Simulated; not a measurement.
# Pr2Al2Zr2, a composed functional: a self-consistent calculation at fixed positions

Program: an electronic-structure code (development build), plane waves with its own PAW datasets. The cell is a known structure type with other elements put in, at an estimated volume. It was generated, and needn't be a real material.

## Input

Lengths are in Å, energies in eV and positions fractional. Keys for the starting density, mixing and convergence are left out.

```yaml
crystal:
  lattice:
    - [0.0, 4.212663, 0.0]
    - [4.212663, 0.0, 0.0]
    - [2.106332, 2.106332, -7.250389]
  atoms:
    - { symbol: Pr, position: [0.5829, 0.5829, 0.8342] }
    - { symbol: Pr, position: [0.3329, 0.8329, 0.3342] }
    - { symbol: Al, position: [0.1686, 0.1686, 0.6628] }
    - { symbol: Al, position: [0.9186, 0.4186, 0.1628] }
    - { symbol: Zr, position: [0.0, 0.0, 0.0] }
    - { symbol: Zr, position: [0.75, 0.25, 0.5] }
kpoints:
  mp_grid: { grid: [5, 5, 3], shift: [0.0, 0.0, 0.5] }
magnetization:
  spin_polarized: false
scf:
  occupations: { method: fermi_dirac }
  lower_state_search: "off"
hamiltonian:
  pseudopotentials: { kind: paw }
  xc: { exchange: b88, correlation: none }
basis:
  ecutwfc: 420
```

## Result

- Free energy: -23073.6656 eV per cell, -3845.6109 eV per atom (its zero depends on the PAW datasets)
- Energy extrapolated to zero smearing: -23073.2927 eV per cell
- Valence electrons: 56
- k-points at the start of the run: 24
- Spin: not polarised

Electrons near each atom are the smooth valence density's integral over a sphere (radii in Å: Pr 1.40, Al 1.40, Zr 1.40). The spheres may overlap, only waves up to 11 Å⁻¹ are summed, and the values aren't ionic charges.

| Atom | Electrons |
|---|---|
| Pr 1 | 10.55 |
| Pr 2 | 10.55 |
| Al 3 | 2.74 |
| Al 4 | 2.74 |
| Zr 5 | 10.52 |
| Zr 6 | 10.52 |

Long-wave Fourier components of the smooth valence density, as its integral over the cell times exp(-iG·r), in electrons:

| h k l | d, Å | Re | Im |
|---|---|---|---|
| 0 1 0 | 4.045 | 4.52 | 1.02 |
| 1 0 0 | 4.045 | -1.02 | 4.52 |
| 0 1 1 | 4.045 | 4.52 | -1.02 |
| 1 0 1 | 4.045 | -1.02 | -4.52 |
| 0 0 2 | 3.625 | 6.65 | 10.5 |
| 0 1 2 | 3.176 | -0.50 | -11.7 |
| 0 1 -1 | 3.176 | -0.50 | 11.7 |
| 1 0 2 | 3.176 | 11.7 | -0.50 |
| 1 0 -1 | 3.176 | 11.7 | 0.50 |
| 1 1 2 | 2.755 | 15.2 | 9.01 |
| 1 1 0 | 2.755 | 15.2 | -9.02 |
| 1 -1 1 | 2.755 | 15.2 | 9.02 |
| 1 -1 -1 | 2.755 | 15.2 | -9.02 |
| 0 1 3 | 2.389 | 9.47 | 5.62 |

This state isn't known to be the ground state.
